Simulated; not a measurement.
# V4O7Cl, PBE +U: a self-consistent calculation at fixed positions

Program: an electronic-structure code (development build), plane waves with its own PAW datasets. The cell is a crystal's, with a point defect. It was generated, and needn't be a real material.

## Input

Lengths are in Å, energies in eV and positions fractional. Keys for the starting density, mixing and convergence are left out.

```yaml
crystal:
  lattice:
    - [0.033015, 3.982219, 0.017819]
    - [6.339864, -1.937335, 0.058286]
    - [1.812495, -0.013845, -6.676636]
  atoms:
    - { symbol: V, position: [0.815743, 0.61057, 0.279388], spin: 2.0 }
    - { symbol: V, position: [0.184167, 0.395558, 0.717568], spin: 2.0 }
    - { symbol: O, position: [0.632063, 0.283889, 0.262405] }
    - { symbol: O, position: [0.362078, 0.716464, 0.727265] }
    - { symbol: O, position: [0.845865, 0.729708, 0.017848] }
    - { symbol: O, position: [0.139452, 0.280941, 0.96574] }
    - { symbol: O, position: [0.936794, 0.861131, 0.41139] }
    - { symbol: O, position: [0.078302, 0.133221, 0.60779] }
    - { symbol: O, position: [0.729124, 0.492212, 0.624328] }
    - { symbol: Cl, position: [0.263948, 0.51446, 0.382624] }
    - { symbol: V, position: [0.905689, 0.791038, 0.719047], spin: -2.0 }
    - { symbol: V, position: [0.122395, 0.209858, 0.292379], spin: -2.0 }
kpoints:
  mp_grid: { grid: [5, 3, 3], shift: [0.0, 0.5, 0.5] }
magnetization:
  spin_polarized: true
scf:
  occupations: { method: fermi_dirac }
hamiltonian:
  pseudopotentials: { kind: paw }
  xc: pbe
  hubbard: { projectors: atomic, sites: [{ species: V, l: d, u_eff: 4.11 }] }
total_charge: 1
basis:
  ecutwfc: 420
```

## Result

- Free energy: -16694.6799 eV per cell, -1391.2233 eV per atom (its zero depends on the PAW datasets)
- Energy extrapolated to zero smearing: -16694.6344 eV per cell
- Valence electrons: 100
- k-points at the start of the run: 23
- Spin: collinear
- Total spin moment of the cell: about -4.0 μB

Electrons near each atom are the smooth valence density's integral over a sphere (radii in Å: V 1.40, O 0.95, Cl 1.28). The spheres may overlap, only waves up to 11 Å⁻¹ are summed, and the values aren't ionic charges. The spin moments are the program's own, from other spheres that don't overlap.

| Atom | Electrons | Spin moment, μB |
|---|---|---|
| V 1 | 12.98 | -1.03 |
| V 2 | 13.06 | -0.72 |
| O 3 | 5.61 | 0.20 |
| O 4 | 5.58 | 0.28 |
| O 5 | 5.59 | 0.32 |
| O 6 | 5.60 | 0.27 |
| O 7 | 5.56 | 0.37 |
| O 8 | 5.56 | 0.38 |
| O 9 | 5.60 | 0.16 |
| Cl 10 | 6.71 | 0.04 |
| V 11 | 12.16 | -1.29 |
| V 12 | 12.25 | -1.48 |

Long-wave Fourier components of the smooth valence density, as its integral over the cell times exp(-iG·r), in electrons:

| h k l | d, Å | Re | Im |
|---|---|---|---|
| 0 0 1 | 6.695 | -17.4 | 1.18 |
| 0 1 0 | 6.151 | -20.1 | 0.73 |
| 0 1 1 | 5.234 | -8.02 | 0.04 |
| 0 1 -1 | 4.050 | 11.8 | 0.26 |
| 1 0 0 | 3.809 | 29.3 | -1.01 |
| 1 -1 0 | 3.768 | 30.1 | -1.94 |
| 1 0 1 | 3.414 | 5.44 | 2.80 |
| 1 -1 -1 | 3.410 | 7.13 | 1.16 |
| 0 0 2 | 3.348 | -28.5 | 0.03 |
| 0 1 2 | 3.311 | 12.0 | 1.44 |
| 1 0 -1 | 3.216 | -14.0 | -0.44 |
| 1 -1 1 | 3.170 | -15.5 | 0.85 |
| 0 2 1 | 3.107 | -25.8 | 1.72 |
| 0 2 0 | 3.076 | -20.8 | 0.29 |

This state isn't known to be the ground state.
